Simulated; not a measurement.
# In5IrYb, PBE: a self-consistent calculation at fixed positions

Program: an electronic-structure code (development build), plane waves with its own PAW datasets. The cell is disordered. It was generated, and needn't be a real material.

## Input

Lengths are in Å, energies in eV and positions fractional. Keys for the starting density, mixing and convergence are left out.

```yaml
crystal:
  lattice:
    - [6.243823, -1.008643, -0.606037]
    - [-0.698551, 5.510459, -0.193792]
    - [-0.323273, 0.613999, 5.063097]
  atoms:
    - { symbol: In, position: [0.093585, 0.300608, 0.736276] }
    - { symbol: Ir, position: [0.316892, 0.725007, 0.455021] }
    - { symbol: In, position: [0.601206, 0.77067, 0.945151] }
    - { symbol: In, position: [0.939382, 0.908835, 0.38133] }
    - { symbol: In, position: [0.900169, 0.396043, 0.158781] }
    - { symbol: In, position: [0.162652, 0.823142, 0.90969] }
    - { symbol: Yb, position: [0.417164, 0.273066, 0.264757] }
kpoints:
  mp_grid: { grid: [3, 4, 4], shift: [0.5, 0.5, 0.0] }
magnetization:
  spin_polarized: false
scf:
  occupations: { method: fermi_dirac }
  lower_state_search: "off"
hamiltonian:
  pseudopotentials: { kind: paw }
  xc: pbe
basis:
  ecutwfc: 420
```

## Result

- Free energy: -53718.9458 eV per cell, -7674.1351 eV per atom (its zero depends on the PAW datasets)
- Energy extrapolated to zero smearing: -53718.8597 eV per cell
- Valence electrons: 106
- k-points at the start of the run: 24
- Spin: not polarised

Electrons near each atom are the smooth valence density's integral over a sphere (radii in Å: In 1.40, Ir 1.40, Yb 1.40). The spheres may overlap, only waves up to 11 Å⁻¹ are summed, and the values aren't ionic charges.

| Atom | Electrons |
|---|---|
| In 1 | 11.61 |
| Ir 2 | 15.89 |
| In 3 | 11.47 |
| In 4 | 11.57 |
| In 5 | 11.60 |
| In 6 | 11.65 |
| Yb 7 | 22.06 |

Long-wave Fourier components of the smooth valence density, as the integral over the cell of the density times exp(-iG·r), in electrons:

| h k l | d, Å | Re | Im |
|---|---|---|---|
| 1 0 0 | 6.029 | 0.78 | -22.6 |
| 0 1 0 | 5.334 | -1.97 | 2.87 |
| 0 0 1 | 5.026 | 0.38 | -20.6 |
| 1 -1 0 | 4.658 | 2.97 | 0.07 |
| 1 0 -1 | 4.198 | -1.49 | -2.03 |
| 0 1 1 | 3.745 | -17.6 | 3.32 |
| 1 -1 -1 | 3.730 | 17.8 | 2.25 |
| 1 0 1 | 3.593 | 2.18 | 23.3 |
| 0 1 -1 | 3.576 | 12.1 | -4.13 |
| 1 1 0 | 3.552 | 2.94 | 1.60 |
| 1 -1 1 | 3.170 | -21.4 | -8.37 |
| 2 0 0 | 3.014 | 11.0 | 13.1 |
| 1 1 -1 | 2.989 | -29.7 | -10.0 |
| 2 -1 0 | 2.987 | -14.3 | 10.6 |

This state isn't known to be the ground state.
